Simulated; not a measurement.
# Re8Er4, PBEsol: a self-consistent calculation at fixed positions

Program: an electronic-structure code (development build), plane waves with its own PAW datasets. The cell is a slab in vacuum. It was generated, and needn't be a real material.

## Input

Lengths are in Å, energies in eV and positions fractional. Keys for the starting density, mixing and convergence are left out.

```yaml
crystal:
  lattice:
    - [5.506125, 0.0, 0.0]
    - [2.783214, -4.703602, 0.0]
    - [0.0, 0.0, 24.12169604]
  atoms:
    - { symbol: Re, position: [0.985849, 0.022513, 0.38467926] }
    - { symbol: Re, position: [0.044133, 0.036984, 0.560886] }
    - { symbol: Er, position: [0.642193, 0.681828, 0.40563076] }
    - { symbol: Er, position: [0.389787, 0.372082, 0.58727821] }
    - { symbol: Er, position: [0.68802, 0.722551, 0.53885671] }
    - { symbol: Er, position: [0.261146, 0.447244, 0.35237987] }
    - { symbol: Re, position: [0.61502, 0.184539, 0.47596946] }
    - { symbol: Re, position: [0.832322, 0.40969, 0.6435521] }
    - { symbol: Re, position: [0.166787, 0.221242, 0.46957683] }
    - { symbol: Re, position: [0.410375, 0.88323, 0.64762014] }
    - { symbol: Re, position: [0.177499, 0.673782, 0.47389405] }
    - { symbol: Re, position: [0.818304, 0.895885, 0.64093263] }
kpoints:
  mp_grid: { grid: [4, 4, 1], shift: [0.0, 0.5, 0.0] }
magnetization:
  spin_polarized: false
scf:
  occupations: { method: fermi_dirac }
  lower_state_search: "off"
hamiltonian:
  pseudopotentials: { kind: paw }
  xc: pbesol
efield:
  axis: 3
  dipole_correction: true
basis:
  ecutwfc: 420
```

## Result

- Free energy: -133778.3436 eV per cell, -11148.1953 eV per atom (its zero depends on the PAW datasets)
- Energy extrapolated to zero smearing: -133777.2292 eV per cell
- Valence electrons: 208
- k-points at the start of the run: 8
- Spin: not polarised

Electrons near each atom are the smooth valence density's integral over a sphere (radii in Å: Re 1.40, Er 1.40). The spheres may overlap, only waves up to 11 Å⁻¹ are summed, and the values aren't ionic charges.

| Atom | Electrons |
|---|---|
| Re 1 | 13.51 |
| Re 2 | 13.72 |
| Er 3 | 20.09 |
| Er 4 | 20.22 |
| Er 5 | 20.28 |
| Er 6 | 20.05 |
| Re 7 | 13.86 |
| Re 8 | 13.71 |
| Re 9 | 13.91 |
| Re 10 | 13.90 |
| Re 11 | 13.82 |
| Re 12 | 13.91 |

Long-wave Fourier components of the smooth valence density, as the integral over the cell of the density times exp(-iG·r), in electrons:

| h k l | d, Å | Re | Im |
|---|---|---|---|
| 0 0 1 | 24.122 | -167 | 10.3 |
| 0 0 2 | 12.061 | 73.3 | -12.0 |
| 0 0 3 | 8.041 | 13.1 | 5.08 |
| 0 0 4 | 6.030 | -46.8 | 2.91 |
| 0 0 5 | 4.824 | 27.9 | -4.64 |
| 1 1 0 | 4.765 | -8.69 | 4.94 |
| 1 0 0 | 4.739 | -7.95 | 0.90 |
| 0 1 0 | 4.704 | -8.18 | 7.96 |
| 1 1 1 | 4.675 | 17.2 | -6.22 |
| 1 1 -1 | 4.675 | -3.46 | -0.78 |
| 1 0 1 | 4.650 | -9.08 | -7.19 |
| 1 0 -1 | 4.650 | 23.2 | 3.57 |
| 0 1 1 | 4.617 | 3.23 | 6.63 |
| 0 1 -1 | 4.617 | 6.83 | -19.3 |

This state isn't known to be the ground state. Spin polarisation was switched off, and a magnetic state may lie much lower.
